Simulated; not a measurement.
# B2Na2P4K4, PBE: a self-consistent calculation at fixed positions

Program: an electronic-structure code (development build), plane waves with its own PAW datasets. The cell is a slab in vacuum. It was generated, and needn't be a real material.

## Input

Lengths are in Å, energies in eV and positions fractional. Keys for the starting density, mixing and convergence are left out.

```yaml
crystal:
  lattice:
    - [10.97724, 0.0, 0.0]
    - [1.529526, 9.665404, 0.0]
    - [0.0, 0.0, 18.79797055]
  atoms:
    - { symbol: B, position: [0.034381, 0.332874, 0.55850515] }
    - { symbol: Na, position: [0.864457, 0.590535, 0.44216166] }
    - { symbol: Na, position: [0.156194, 0.693499, 0.51921808] }
    - { symbol: P, position: [0.380281, 0.749451, 0.44149485] }
    - { symbol: P, position: [0.64716, 0.538375, 0.51375038] }
    - { symbol: K, position: [0.826899, 0.24424, 0.45777559] }
    - { symbol: K, position: [0.201863, 0.04171, 0.4992581] }
    - { symbol: B, position: [0.516007, 0.644304, 0.4792642] }
    - { symbol: P, position: [0.116251, 0.419532, 0.48974596] }
    - { symbol: P, position: [0.931576, 0.863105, 0.45955798] }
    - { symbol: K, position: [0.420743, 0.361861, 0.46540359] }
    - { symbol: K, position: [0.608802, 0.929353, 0.49565577] }
kpoints:
  mp_grid: { grid: [2, 2, 1], shift: [0.0, 0.5, 0.0] }
magnetization:
  spin_polarized: false
scf:
  occupations: { method: fermi_dirac }
hamiltonian:
  pseudopotentials: { kind: paw }
  xc: pbe
basis:
  ecutwfc: 420
efield:
  axis: 3
  dipole_correction: true
```

## Result

- Free energy: -12455.1329 eV per cell, -1037.9277 eV per atom (its zero depends on the PAW datasets)
- Energy extrapolated to zero smearing: -12454.9256 eV per cell
- Valence electrons: 80
- k-points at the start of the run: 2
- Spin: not polarised

Electrons near each atom are the smooth valence density's integral over a sphere (radii in Å: B 1.15, Na 1.40, P 1.39, K 1.40). The spheres may overlap, only waves up to 11 Å⁻¹ are summed, and the values aren't ionic charges.

| Atom | Electrons |
|---|---|
| B 1 | 2.42 |
| Na 2 | 8.22 |
| Na 3 | 8.23 |
| P 4 | 4.52 |
| P 5 | 4.61 |
| K 6 | 7.80 |
| K 7 | 7.80 |
| B 8 | 3.02 |
| P 9 | 4.52 |
| P 10 | 4.02 |
| K 11 | 7.80 |
| K 12 | 7.80 |

Long-wave Fourier components of the smooth valence density, as the integral over the cell of the density times exp(-iG·r), in electrons:

| h k l | d, Å | Re | Im |
|---|---|---|---|
| 0 0 1 | 18.798 | -76.5 | -8.72 |
| 1 0 0 | 10.842 | 4.87 | -0.89 |
| 0 1 0 | 9.665 | -8.75 | 6.72 |
| 0 0 2 | 9.399 | 67.2 | 15.8 |
| 1 0 1 | 9.392 | -1.20 | 1.63 |
| 1 0 -1 | 9.392 | -7.57 | 0.79 |
| 0 1 1 | 8.596 | 9.08 | -4.75 |
| 0 1 -1 | 8.596 | 6.89 | -8.03 |
| 1 1 0 | 7.850 | -0.18 | -3.92 |
| 1 1 1 | 7.244 | 0.20 | 3.05 |
| 1 1 -1 | 7.244 | 0.14 | 3.87 |
| 1 0 2 | 7.102 | -2.98 | -2.80 |
| 1 0 -2 | 7.102 | 9.10 | -1.44 |
| 0 1 2 | 6.738 | -7.21 | 2.40 |

This state isn't known to be the ground state.
